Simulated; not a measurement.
# Cl2B2N2H10, r2SCAN: a self-consistent calculation at fixed positions

Program: an electronic-structure code (development build), plane waves with its own PAW datasets. The cell is disordered. It was generated, and needn't be a real material.

## Input

Lengths are in Å, energies in eV and positions fractional. Keys for the starting density, mixing and convergence are left out.

```yaml
crystal:
  lattice:
    - [5.473553, -1.119147, -0.563565]
    - [0.587132, 5.596739, 0.956433]
    - [0.413026, 0.603372, 5.425868]
  atoms:
    - { symbol: Cl, position: [0.738651, 0.85578, 0.629909] }
    - { symbol: Cl, position: [0.203428, 0.678403, 0.865259] }
    - { symbol: B, position: [0.900759, 0.279475, 0.162497] }
    - { symbol: B, position: [0.246104, 0.158038, 0.919062] }
    - { symbol: "N", position: [0.643318, 0.642832, 0.134581] }
    - { symbol: "N", position: [0.716598, 0.344833, 0.550745] }
    - { symbol: H, position: [0.513617, 0.471649, 0.780236] }
    - { symbol: H, position: [0.951127, 0.85137, 0.219044] }
    - { symbol: H, position: [0.180704, 0.509647, 0.312914] }
    - { symbol: H, position: [0.423433, 0.66771, 0.424222] }
    - { symbol: H, position: [0.509298, 0.275807, 0.183856] }
    - { symbol: H, position: [0.001564, 0.621389, 0.493871] }
    - { symbol: H, position: [0.607791, 0.981535, 0.198224] }
    - { symbol: H, position: [0.406213, 0.090895, 0.567181] }
    - { symbol: H, position: [0.32376, 0.957171, 0.323577] }
    - { symbol: H, position: [0.05712, 0.175638, 0.552092] }
kpoints:
  mp_grid: { grid: [3, 4, 4], shift: [0.0, 0.5, 0.5] }
magnetization:
  spin_polarized: false
scf:
  occupations: { method: fermi_dirac }
  lower_state_search: "off"
hamiltonian:
  pseudopotentials: { kind: paw }
  xc: r2scan
basis:
  ecutwfc: 500
```

## Result

- Free energy: -3375.7427 eV per cell, -210.9839 eV per atom (its zero depends on the PAW datasets)
- Energy extrapolated to zero smearing: -3375.6718 eV per cell
- Valence electrons: 40
- k-points at the start of the run: 24
- Spin: not polarised

Electrons near each atom are the smooth valence density's integral over a sphere (radii in Å: Cl 1.28, B 1.15, N 1.02, H 0.66). The spheres may overlap, only waves up to 11 Å⁻¹ are summed, and the values aren't ionic charges.

| Atom | Electrons |
|---|---|
| Cl 1 | 6.03 |
| Cl 2 | 6.06 |
| B 3 | 1.84 |
| B 4 | 1.85 |
| N 5 | 4.12 |
| N 6 | 4.13 |
| H 7 | 0.39 |
| H 8 | 0.41 |
| H 9 | 0.44 |
| H 10 | 0.40 |
| H 11 | 0.41 |
| H 12 | 0.39 |
| H 13 | 0.41 |
| H 14 | 0.41 |
| H 15 | 0.46 |
| H 16 | 0.41 |

Long-wave Fourier components of the smooth valence density, as its integral over the cell times exp(-iG·r), in electrons:

| h k l | d, Å | Re | Im |
|---|---|---|---|
| 1 0 0 | 5.579 | -1.89 | 5.33 |
| 0 1 0 | 5.448 | -2.97 | 5.59 |
| 0 0 1 | 5.252 | -1.22 | 2.76 |
| 0 1 1 | 4.451 | -4.96 | 4.45 |
| 1 -1 0 | 4.115 | -0.01 | 0.74 |
| 1 0 -1 | 3.857 | -1.74 | -8.14 |
| 1 0 1 | 3.792 | 2.41 | -5.49 |
| 1 1 0 | 3.712 | 1.18 | -0.68 |
| 1 -1 -1 | 3.659 | 1.49 | 2.33 |
| 0 1 -1 | 3.344 | -0.18 | 1.79 |
| 1 1 1 | 3.324 | -4.33 | 0.02 |
| 1 -1 1 | 2.937 | 0.83 | -0.93 |
| 1 1 -1 | 2.804 | 4.37 | -1.77 |
| 2 0 0 | 2.789 | -7.49 | -5.25 |

This state isn't known to be the ground state.
